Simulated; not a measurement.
# P6KRb2Pb, PBE: a self-consistent calculation at fixed positions

Program: an electronic-structure code (development build), plane waves with its own PAW datasets. The cell is a known structure type with other elements put in, at an estimated volume. It was generated, and needn't be a real material.

## Input

Lengths are in Å, energies in eV and positions fractional. Keys for the starting density, mixing and convergence are left out.

```yaml
crystal:
  lattice:
    - [0.0, 5.017617, 5.017617]
    - [5.017617, 0.0, 5.017617]
    - [5.017617, 5.017617, 0.0]
  atoms:
    - { symbol: P, position: [0.765, 0.235, 0.235] }
    - { symbol: P, position: [0.235, 0.765, 0.235] }
    - { symbol: P, position: [0.235, 0.765, 0.765] }
    - { symbol: P, position: [0.765, 0.235, 0.765] }
    - { symbol: P, position: [0.235, 0.235, 0.765] }
    - { symbol: P, position: [0.765, 0.765, 0.235] }
    - { symbol: K, position: [0.5, 0.5, 0.5] }
    - { symbol: Rb, position: [0.25, 0.25, 0.25] }
    - { symbol: Rb, position: [0.75, 0.75, 0.75] }
    - { symbol: Pb, position: [0.0, 0.0, 0.0] }
kpoints:
  mp_grid: { grid: [3, 3, 3], shift: [0.0, 0.0, 0.0] }
magnetization:
  spin_polarized: false
scf:
  occupations: { method: fermi_dirac }
  lower_state_search: "off"
hamiltonian:
  pseudopotentials: { kind: paw }
  xc: pbe
basis:
  ecutwfc: 420
```

## Result

- Free energy: -24500.9069 eV per cell, -2450.0907 eV per atom (its zero depends on the PAW datasets)
- Energy extrapolated to zero smearing: -24500.6745 eV per cell
- Valence electrons: 71
- k-points at the start of the run: 4
- Spin: not polarised

Electrons near each atom are the smooth valence density's integral over a sphere (radii in Å: P 1.39, K 1.40, Rb 1.40, Pb 1.40). The spheres may overlap, only waves up to 11 Å⁻¹ are summed, and the values aren't ionic charges.

| Atom | Electrons |
|---|---|
| P 1 | 4.28 |
| P 2 | 4.28 |
| P 3 | 4.28 |
| P 4 | 4.28 |
| P 5 | 4.28 |
| P 6 | 4.28 |
| K 7 | 8.21 |
| Rb 8 | 7.48 |
| Rb 9 | 7.48 |
| Pb 10 | 12.88 |

Long-wave Fourier components of the smooth valence density, as its integral over the cell times exp(-iG·r), in electrons:

| h k l | d, Å | Re | Im |
|---|---|---|---|
| 0 0 1 | 5.794 | 6.17 | 0.00 |
| 0 1 0 | 5.794 | 6.17 | 0.00 |
| 1 0 0 | 5.794 | 6.17 | 0.00 |
| 1 1 1 | 5.794 | 6.17 | 0.00 |
| 0 1 1 | 5.018 | 11.7 | 0.00 |
| 1 0 1 | 5.018 | 11.7 | 0.00 |
| 1 1 0 | 5.018 | 11.7 | 0.00 |
| 1 1 2 | 3.548 | 19.8 | 0.00 |
| 1 -1 0 | 3.548 | 19.8 | 0.00 |
| 0 1 -1 | 3.548 | 19.8 | 0.00 |
| 1 0 -1 | 3.548 | 19.8 | 0.00 |
| 1 2 1 | 3.548 | 19.8 | 0.00 |
| 2 1 1 | 3.548 | 19.8 | 0.00 |
| 0 2 1 | 3.026 | 2.13 | 0.00 |

This state isn't known to be the ground state.
